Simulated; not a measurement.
# Si2Rh3Er, a composed functional: a self-consistent calculation at fixed positions

Program: an electronic-structure code (development build), plane waves with its own PAW datasets. The cell is a known structure type with other elements put in, then strained and with its atoms displaced. It was generated, and needn't be a real material.

## Input

Lengths are in Å, energies in eV and positions fractional. Keys for the starting density, mixing and convergence are left out.

```yaml
crystal:
  lattice:
    - [2.962061, 5.281186, -0.124169]
    - [-2.920389, 5.257127, -0.104745]
    - [-0.010719, -0.072935, 3.352287]
  atoms:
    - { symbol: Si, position: [0.328282, 0.30104, 0.928027] }
    - { symbol: Si, position: [0.633587, 0.678725, 0.018129] }
    - { symbol: Rh, position: [0.535857, 0.478322, 0.489731] }
    - { symbol: Rh, position: [0.457739, 0.043136, 0.459675] }
    - { symbol: Rh, position: [0.063656, 0.453695, 0.502539] }
    - { symbol: Er, position: [0.980792, 0.020015, 0.046157] }
kpoints:
  mp_grid: { grid: [4, 4, 5], shift: [0.5, 0.5, 0.5] }
magnetization:
  spin_polarized: false
scf:
  occupations: { method: fermi_dirac, width: 0.0136 }
  lower_state_search: "off"
hamiltonian:
  pseudopotentials: { kind: paw }
  xc: { exchange: { b88: 0.24, rpbe: 0.76 }, correlation: vwn5 }
basis:
  ecutwfc: 420
```

## Result

- Free energy: -32880.2285 eV per cell, -5480.0381 eV per atom (its zero depends on the PAW datasets)
- Energy extrapolated to zero smearing: -32880.2158 eV per cell
- Valence electrons: 81
- k-points at the start of the run: 40
- Spin: not polarised

Electrons near each atom are the smooth valence density's integral over a sphere (radii in Å: Si 1.40, Rh 1.40, Er 1.40). The spheres may overlap, only waves up to 11 Å⁻¹ are summed, and the values aren't ionic charges.

| Atom | Electrons |
|---|---|
| Si 1 | 5.38 |
| Si 2 | 3.71 |
| Rh 3 | 16.48 |
| Rh 4 | 16.98 |
| Rh 5 | 16.83 |
| Er 6 | 19.97 |

Long-wave Fourier components of the smooth valence density, as the integral over the cell of the density times exp(-iG·r), in electrons:

| h k l | d, Å | Re | Im |
|---|---|---|---|
| 1 1 0 | 5.265 | 1.35 | -0.27 |
| 1 0 0 | 5.153 | 0.77 | -4.34 |
| 0 1 0 | 5.118 | 2.24 | -12.5 |
| 0 0 1 | 3.350 | -17.1 | -7.46 |
| 2 1 0 | 3.025 | 7.32 | 14.0 |
| 1 2 0 | 3.004 | 5.88 | 3.13 |
| 1 -1 0 | 2.941 | 8.53 | 1.30 |
| 1 1 -1 | 2.884 | 23.3 | 2.04 |
| 1 0 -1 | 2.843 | 22.0 | 6.74 |
| 0 1 -1 | 2.823 | 23.7 | 11.5 |
| 0 1 1 | 2.783 | 22.1 | -0.79 |
| 1 0 1 | 2.775 | 22.7 | 4.99 |
| 1 1 1 | 2.772 | 21.7 | -3.06 |
| 2 2 0 | 2.633 | 41.1 | -4.46 |

This state isn't known to be the ground state. Spin polarisation was switched off, and a magnetic state may lie much lower.
